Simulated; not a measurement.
# Mg2Fe4O8, r2SCAN: a self-consistent calculation at fixed positions

Program: an electronic-structure code (development build), plane waves with its own PAW datasets. The cell is disordered. It was generated, and needn't be a real material.

## Input

Lengths are in Å, energies in eV and positions fractional. Keys for the starting density, mixing and convergence are left out.

```yaml
crystal:
  lattice:
    - [5.588299, 0.50709, -1.236351]
    - [-0.091081, 4.650722, 0.006361]
    - [0.454866, 0.149533, 5.624988]
  atoms:
    - { symbol: Mg, position: [0.17554, 0.48566, 0.616143] }
    - { symbol: Mg, position: [0.982917, 0.642172, 0.157486] }
    - { symbol: Fe, position: [0.799373, 0.899922, 0.548001] }
    - { symbol: Fe, position: [0.64513, 0.412411, 0.65488] }
    - { symbol: Fe, position: [0.003572, 0.145318, 0.928463] }
    - { symbol: Fe, position: [0.442284, 0.711594, 0.272961] }
    - { symbol: O, position: [0.957252, 0.222377, 0.349887] }
    - { symbol: O, position: [0.675949, 0.38586, 0.041742] }
    - { symbol: O, position: [0.431539, 0.079999, 0.5035] }
    - { symbol: O, position: [0.425, 0.236083, 0.90131] }
    - { symbol: O, position: [0.544935, 0.205873, 0.254655] }
    - { symbol: O, position: [0.234803, 0.225039, 0.257384] }
    - { symbol: O, position: [0.170161, 0.966417, 0.574409] }
    - { symbol: O, position: [0.32315, 0.893387, 0.860349] }
kpoints:
  mp_grid: { grid: [3, 4, 3], shift: [0.0, 0.0, 0.0] }
magnetization:
  spin_polarized: false
scf:
  occupations: { method: fermi_dirac, width: 0.0134 }
  lower_state_search: "off"
hamiltonian:
  pseudopotentials: { kind: paw }
  xc: r2scan
basis:
  ecutwfc: 500
```

## Result

- Free energy: -26308.4736 eV per cell, -1879.1767 eV per atom (its zero depends on the PAW datasets)
- Energy extrapolated to zero smearing: -26308.4685 eV per cell
- Valence electrons: 132
- k-points at the start of the run: 19
- Spin: not polarised

Electrons near each atom are the smooth valence density's integral over a sphere (radii in Å: Mg 1.40, Fe 1.40, O 0.95). The spheres may overlap, only waves up to 11 Å⁻¹ are summed, and the values aren't ionic charges.

| Atom | Electrons |
|---|---|
| Mg 1 | 9.11 |
| Mg 2 | 9.03 |
| Fe 3 | 15.57 |
| Fe 4 | 15.51 |
| Fe 5 | 15.46 |
| Fe 6 | 15.25 |
| O 7 | 5.55 |
| O 8 | 5.53 |
| O 9 | 5.58 |
| O 10 | 5.48 |
| O 11 | 5.48 |
| O 12 | 5.53 |
| O 13 | 5.53 |
| O 14 | 5.45 |

Long-wave Fourier components of the smooth valence density, as its integral over the cell times exp(-iG·r), in electrons:

| h k l | d, Å | Re | Im |
|---|---|---|---|
| 1 0 0 | 5.679 | -2.29 | 0.84 |
| 0 0 1 | 5.591 | -13.3 | -0.02 |
| 0 1 0 | 4.638 | 4.38 | -13.0 |
| 1 0 -1 | 4.286 | 14.4 | -12.6 |
| 1 0 1 | 3.738 | 2.38 | -0.81 |
| 1 1 0 | 3.728 | 11.7 | -7.73 |
| 0 1 1 | 3.634 | 8.24 | -7.84 |
| 0 1 -1 | 3.508 | -13.7 | -13.6 |
| 1 -1 0 | 3.470 | 7.31 | -1.07 |
| 1 1 -1 | 3.192 | 9.21 | -21.8 |
| 1 -1 -1 | 3.105 | -13.5 | -12.6 |
| 1 1 1 | 3.019 | 3.17 | -5.08 |
| 2 0 0 | 2.840 | 11.1 | 0.74 |
| 1 -1 1 | 2.813 | 5.53 | 1.05 |

This state isn't known to be the ground state.
